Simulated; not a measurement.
# O12B4Cu4, PBE +U: a self-consistent calculation at fixed positions

Program: an electronic-structure code (development build), plane waves with its own PAW datasets. The cell is a known structure type with other elements put in, at an estimated volume. It was generated, and needn't be a real material.

## Input

Lengths are in Å, energies in eV and positions fractional. Keys for the starting density, mixing and convergence are left out.

```yaml
crystal:
  lattice:
    - [4.50417958, 0.0, 0.0]
    - [0.0, 7.93147754, 0.0]
    - [0.0, 0.0, 5.50802326]
  atoms:
    - { symbol: O, position: [0.87, 0.25, 0.0] }
    - { symbol: O, position: [0.87, 0.25, 0.5] }
    - { symbol: O, position: [0.13, 0.75, 0.0] }
    - { symbol: O, position: [0.13, 0.75, 0.5] }
    - { symbol: O, position: [0.2813, 0.0838, 0.25] }
    - { symbol: O, position: [0.2813, 0.0838, 0.75] }
    - { symbol: O, position: [0.7187, 0.9162, 0.25] }
    - { symbol: O, position: [0.7187, 0.9162, 0.75] }
    - { symbol: O, position: [0.2813, 0.4162, 0.25] }
    - { symbol: O, position: [0.2813, 0.4162, 0.75] }
    - { symbol: O, position: [0.7187, 0.5838, 0.25] }
    - { symbol: O, position: [0.7187, 0.5838, 0.75] }
    - { symbol: B, position: [0.0743, 0.25, 0.25] }
    - { symbol: B, position: [0.0743, 0.25, 0.75] }
    - { symbol: B, position: [0.9257, 0.75, 0.25] }
    - { symbol: B, position: [0.9257, 0.75, 0.75] }
    - { symbol: Cu, position: [0.5, 0.0, 0.0], spin: 1.0 }
    - { symbol: Cu, position: [0.5, 0.0, 0.5], spin: 1.0 }
    - { symbol: Cu, position: [0.5, 0.5, 0.0], spin: 1.0 }
    - { symbol: Cu, position: [0.5, 0.5, 0.5], spin: 1.0 }
kpoints:
  mp_grid: { grid: [4, 3, 3], shift: [0.5, 0.0, 0.0] }
magnetization:
  spin_polarized: true
scf:
  occupations: { method: fermi_dirac }
hamiltonian:
  pseudopotentials: { kind: paw }
  xc: pbe
  hubbard:
    projectors: all-electron-ortho-atomic
    sites: [{ species: Cu, l: d, u_eff: 6.16 }]
basis:
  ecutwfc: 420
```

## Result

- Free energy: -33919.5144 eV per cell, -1695.9757 eV per atom (its zero depends on the PAW datasets)
- Energy extrapolated to zero smearing: -33919.4314 eV per cell
- Valence electrons: 160
- k-points at the start of the run: 8
- Spin: collinear
- Total spin moment of the cell: about 0.2 μB

Electrons near each atom are the smooth valence density's integral over a sphere (radii in Å: O 0.95, B 1.15, Cu 1.40). The spheres may overlap, only waves up to 11 Å⁻¹ are summed, and the values aren't ionic charges. The spin moments are the program's own, from other spheres that don't overlap.

| Atom | Electrons | Spin moment, μB |
|---|---|---|
| O 1 | 5.64 | -0.07 |
| O 2 | 5.64 | -0.07 |
| O 3 | 5.64 | -0.07 |
| O 4 | 5.64 | -0.07 |
| O 5 | 5.74 | -0.04 |
| O 6 | 5.74 | -0.04 |
| O 7 | 5.74 | -0.04 |
| O 8 | 5.74 | -0.04 |
| O 9 | 5.74 | -0.04 |
| O 10 | 5.74 | -0.04 |
| O 11 | 5.74 | -0.04 |
| O 12 | 5.74 | -0.04 |
| B 13 | 3.36 | 0.01 |
| B 14 | 3.36 | 0.01 |
| B 15 | 3.36 | 0.01 |
| B 16 | 3.36 | 0.01 |
| Cu 17 | 19.92 | 0.23 |
| Cu 18 | 19.92 | 0.23 |
| Cu 19 | 19.92 | 0.23 |
| Cu 20 | 19.92 | 0.23 |

Long-wave Fourier components of the smooth valence density, as its integral over the cell times exp(-iG·r), in electrons:

| h k l | d, Å | Re | Im |
|---|---|---|---|
| 1 0 0 | 4.504 | -52.9 | 0.00 |
| 0 2 0 | 3.966 | 57.0 | 0.00 |
| 1 1 0 | 3.917 | -7.84 | 0.00 |
| 1 -1 0 | 3.917 | 7.84 | 0.00 |
| 1 2 0 | 2.977 | -76.4 | 0.00 |
| 1 -2 0 | 2.977 | -76.4 | 0.00 |
| 0 0 2 | 2.754 | 35.0 | 0.00 |
| 1 0 2 | 2.350 | -37.5 | 0.00 |
| 1 0 -2 | 2.350 | -37.5 | 0.00 |
| 1 3 0 | 2.280 | -36.3 | 0.00 |
| 1 -3 0 | 2.280 | 36.3 | 0.00 |
| 0 2 2 | 2.262 | 24.2 | 0.00 |
| 0 2 -2 | 2.262 | 24.2 | 0.00 |
| 1 1 2 | 2.253 | 25.2 | 0.00 |

This state isn't known to be the ground state.
